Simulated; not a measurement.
# Nd2PdK2O6, a composed functional: a self-consistent calculation at fixed positions

Program: an electronic-structure code (development build), plane waves with its own PAW datasets. The cell is a crystal's, with a point defect. It was generated, and needn't be a real material.

## Input

Lengths are in Å, energies in eV and positions fractional. Keys for the starting density, mixing and convergence are left out.

```yaml
crystal:
  lattice:
    - [-0.013801, 3.927768, 0.017427]
    - [6.590678, -1.986987, 0.002684]
    - [1.886315, -0.038123, -7.058635]
  atoms:
    - { symbol: Nd, position: [0.617897, 0.291392, 0.922196] }
    - { symbol: Nd, position: [0.363192, 0.712304, 0.093186] }
    - { symbol: Pd, position: [0.057939, 0.014144, 0.219298] }
    - { symbol: K, position: [0.354567, 0.740372, 0.56726] }
    - { symbol: K, position: [0.681952, 0.311858, 0.416533] }
    - { symbol: O, position: [0.81162, 0.65488, 0.866962] }
    - { symbol: O, position: [0.147574, 0.340307, 0.141406] }
    - { symbol: O, position: [0.511571, 0.995778, 0.804133] }
    - { symbol: O, position: [0.530978, 0.029563, 0.207179] }
    - { symbol: O, position: [0.210337, 0.314423, 0.71651] }
    - { symbol: O, position: [0.836661, 0.66978, 0.252662] }
kpoints:
  mp_grid: { grid: [5, 3, 3], shift: [0.5, 0.0, 0.5] }
magnetization:
  spin_polarized: false
scf:
  occupations: { method: fermi_dirac }
  lower_state_search: "off"
hamiltonian:
  pseudopotentials: { kind: paw }
  xc:
    exchange: { pbe: { weight: 1.0, kappa: 0.712, mu: 0.1085 } }
    correlation: pbe
basis:
  ecutwfc: 420
```

## Result

- Free energy: -27665.8118 eV per cell, -2515.0738 eV per atom (its zero depends on the PAW datasets)
- Energy extrapolated to zero smearing: -27665.3736 eV per cell
- Valence electrons: 100
- k-points at the start of the run: 23
- Spin: not polarised

Electrons near each atom are the smooth valence density's integral over a sphere (radii in Å: Nd 1.40, Pd 1.40, K 1.40, O 0.95). The spheres may overlap, only waves up to 11 Å⁻¹ are summed, and the values aren't ionic charges.

| Atom | Electrons |
|---|---|
| Nd 1 | 11.60 |
| Nd 2 | 11.57 |
| Pd 3 | 17.72 |
| K 4 | 7.86 |
| K 5 | 7.93 |
| O 6 | 5.46 |
| O 7 | 5.55 |
| O 8 | 5.43 |
| O 9 | 5.74 |
| O 10 | 5.47 |
| O 11 | 5.61 |

Long-wave Fourier components of the smooth valence density, as its integral over the cell times exp(-iG·r), in electrons:

| h k l | d, Å | Re | Im |
|---|---|---|---|
| 0 0 1 | 7.062 | 19.2 | -18.0 |
| 0 1 0 | 6.364 | 7.14 | -2.10 |
| 0 1 1 | 5.477 | 5.66 | -13.8 |
| 0 1 -1 | 4.220 | -2.60 | 11.7 |
| 1 -1 0 | 3.758 | -3.25 | -4.98 |
| 1 0 0 | 3.748 | -6.28 | -3.33 |
| 0 0 2 | 3.531 | -16.8 | -6.01 |
| 0 1 2 | 3.490 | -6.94 | -3.33 |
| 1 -1 -1 | 3.440 | 3.42 | 7.25 |
| 1 0 1 | 3.407 | -4.19 | -13.6 |
| 0 2 1 | 3.227 | -5.05 | -15.5 |
| 1 0 -1 | 3.223 | 0.87 | 13.8 |
| 1 -1 1 | 3.207 | 0.42 | -9.83 |
| 0 2 0 | 3.182 | -9.81 | -0.84 |

This state isn't known to be the ground state.
